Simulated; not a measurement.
# CrNi, r2SCAN +U with spin-orbit coupling: a self-consistent calculation at fixed positions

Program: an electronic-structure code (development build), plane waves with its own PAW datasets. The cell is a known structure type with other elements put in, then strained and with its atoms displaced. It was generated, and needn't be a real material.

## Input

Lengths are in Å, energies in eV and positions fractional. Keys for the starting density, mixing and convergence are left out.

```yaml
crystal:
  lattice:
    - [2.746671, -0.052898, 0.014554]
    - [-0.052898, 2.827985, 0.012633]
    - [0.014554, 0.012633, 2.759435]
  atoms:
    - { symbol: Cr, position: [0.047779, 0.97699, 0.962957], spin: 3, spin_axis: [0.00527, 0.00458, 0.99998] }
    - { symbol: Ni, position: [0.46276, 0.510245, 0.526611], spin: 2, spin_axis: [0.00527, 0.00458, 0.99998] }
kpoints:
  mp_grid: { grid: [7, 6, 6], shift: [0.0, 0.0, 0.0] }
magnetization:
  noncollinear: true
  spin_orbit: true
scf:
  occupations: { method: fermi_dirac }
hamiltonian:
  pseudopotentials: { kind: paw_fr }
  xc: r2scan
  hubbard:
    projectors: all-electron-ortho-atomic
    sites:
      - { species: Cr, l: d, u_eff: 2.52 }
      - { species: Ni, l: d, u_eff: 1.3 }
basis:
  ecutwfc: 500
```

## Result

- Free energy: -9221.9417 eV per cell, -4610.9708 eV per atom (its zero depends on the PAW datasets)
- Energy extrapolated to zero smearing: -9221.9159 eV per cell
- Valence electrons: 32
- k-points at the start of the run: 252
- Spin: spinor wavefunctions
- Total spin moment of the cell: about (0.0, 0.0, 4.0) μB

Electrons near each atom are the smooth valence density's integral over a sphere (radii in Å: Cr 1.40, Ni 1.38). The spheres may overlap, only waves up to 11 Å⁻¹ are summed, and the values aren't ionic charges. The spin moments are the program's own, under a smooth weight round each atom that overlaps its neighbours', so an atom can show some of a neighbour's spin and they needn't add up to the total.

| Atom | Electrons | Spin moment (x, y, z), μB |
|---|---|---|
| Cr 1 | 14.05 | 0.02, 0.01, 3.06 |
| Ni 2 | 18.39 | 0.00, 0.00, 0.79 |

Eigenvalues of the Hubbard occupation matrices (spin and orbital together):

- Cr 1 3d: 0.12 0.14 0.17 0.18 0.18 0.72 0.87 0.91 0.93 0.95
- Ni 2 3d: 0.69 0.73 0.86 0.91 0.92 0.92 0.93 0.93 0.98 0.98

Long-wave Fourier components of the smooth valence density, as its integral over the cell times exp(-iG·r), in electrons:

| h k l | d, Å | Re | Im |
|---|---|---|---|
| 0 1 0 | 2.826 | -4.26 | 2.17 |
| 0 0 1 | 2.759 | -4.24 | 4.25 |
| 1 0 0 | 2.745 | -4.22 | -5.67 |
| 1 -1 0 | 2.008 | 16.1 | 0.22 |
| 0 1 1 | 1.984 | 16.2 | 0.04 |
| 0 1 -1 | 1.965 | 16.8 | 0.49 |
| 1 0 1 | 1.957 | 16.7 | 0.25 |
| 1 0 -1 | 1.936 | 14.9 | 0.72 |
| 1 1 0 | 1.933 | 16.3 | 0.73 |
| 1 -1 1 | 1.624 | -3.46 | -2.19 |
| 1 -1 -1 | 1.622 | -3.62 | -7.04 |
| 1 1 1 | 1.594 | -3.40 | 0.36 |
| 1 1 -1 | 1.573 | -3.25 | -4.57 |
| 0 2 0 | 1.413 | 11.1 | 0.24 |

This state isn't known to be the ground state.
